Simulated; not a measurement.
# K2CdSe2O6, PBE with spin-orbit coupling: a self-consistent calculation at fixed positions

Program: an electronic-structure code (development build), plane waves with its own PAW datasets. The cell matches entry 1560327 of the Crystallography Open Database, at 0.989 times its volume per atom.

## Input

Lengths are in Å, energies in eV and positions fractional. Keys for the starting density, mixing and convergence are left out.

```yaml
crystal:
  lattice:
    - [5.677231, 0.0, 0.0]
    - [-2.838616, 4.916627, 0.0]
    - [0.0, -3.277748, 6.29373]
  atoms:
    - { symbol: K, position: [0.80396, 0.60782, 0.41178] }
    - { symbol: K, position: [0.19604, 0.39218, 0.58822] }
    - { symbol: Cd, position: [0.0, 0.0, 0.0] }
    - { symbol: Se, position: [0.624, 0.2479, 0.8719] }
    - { symbol: Se, position: [0.376, 0.7521, 0.1281] }
    - { symbol: O, position: [0.74196, 0.01822, 0.76018] }
    - { symbol: O, position: [0.74196, 0.48392, 0.76018] }
    - { symbol: O, position: [0.27626, 0.01822, 0.76018] }
    - { symbol: O, position: [0.25804, 0.98178, 0.23982] }
    - { symbol: O, position: [0.72374, 0.98178, 0.23982] }
    - { symbol: O, position: [0.25804, 0.51608, 0.23982] }
kpoints:
  mp_grid: { grid: [4, 4, 3], shift: [0.0, 0.0, 0.0] }
magnetization:
  noncollinear: true
  spin_orbit: true
scf:
  occupations: { method: fermi_dirac }
hamiltonian:
  pseudopotentials: { kind: paw_fr }
  xc: pbe
basis:
  ecutwfc: 420
```

## Result

- Free energy: -25674.8235 eV per cell, -2334.0749 eV per atom (its zero depends on the PAW datasets)
- Energy extrapolated to zero smearing: -25674.8235 eV per cell
- Valence electrons: 106
- k-points at the start of the run: 26
- Spin: spinor wavefunctions, with every site's spin moment under 0.01 μB

Electrons near each atom are the smooth valence density's integral over a sphere (radii in Å: K 1.40, Cd 1.40, Se 1.40, O 0.95). The spheres may overlap, only waves up to 11 Å⁻¹ are summed, and the values aren't ionic charges.

| Atom | Electrons |
|---|---|
| K 1 | 7.84 |
| K 2 | 7.84 |
| Cd 3 | 18.66 |
| Se 4 | 17.09 |
| Se 5 | 17.09 |
| O 6 | 5.77 |
| O 7 | 5.77 |
| O 8 | 5.77 |
| O 9 | 5.77 |
| O 10 | 5.77 |
| O 11 | 5.77 |

Long-wave Fourier components of the smooth valence density, as its integral over the cell times exp(-iG·r), in electrons:

| h k l | d, Å | Re | Im |
|---|---|---|---|
| 0 0 1 | 6.294 | 26.9 | 0.00 |
| 1 -1 0 | 4.758 | -0.41 | 0.00 |
| 0 1 -1 | 4.758 | -0.39 | 0.00 |
| 1 0 0 | 4.758 | -0.39 | 0.00 |
| 0 1 0 | 4.361 | 16.8 | 0.00 |
| 1 0 -1 | 4.361 | 16.8 | 0.00 |
| 1 -1 1 | 4.361 | 16.8 | 0.00 |
| 1 -1 -1 | 3.405 | -15.7 | 0.00 |
| 1 0 1 | 3.405 | -15.7 | 0.00 |
| 0 1 -2 | 3.405 | -15.7 | 0.00 |
| 0 0 2 | 3.147 | -9.54 | 0.00 |
| 0 1 1 | 2.995 | 42.2 | 0.00 |
| 1 0 -2 | 2.995 | 42.2 | 0.00 |
| 1 -1 2 | 2.995 | 42.2 | 0.00 |

This state isn't known to be the ground state.
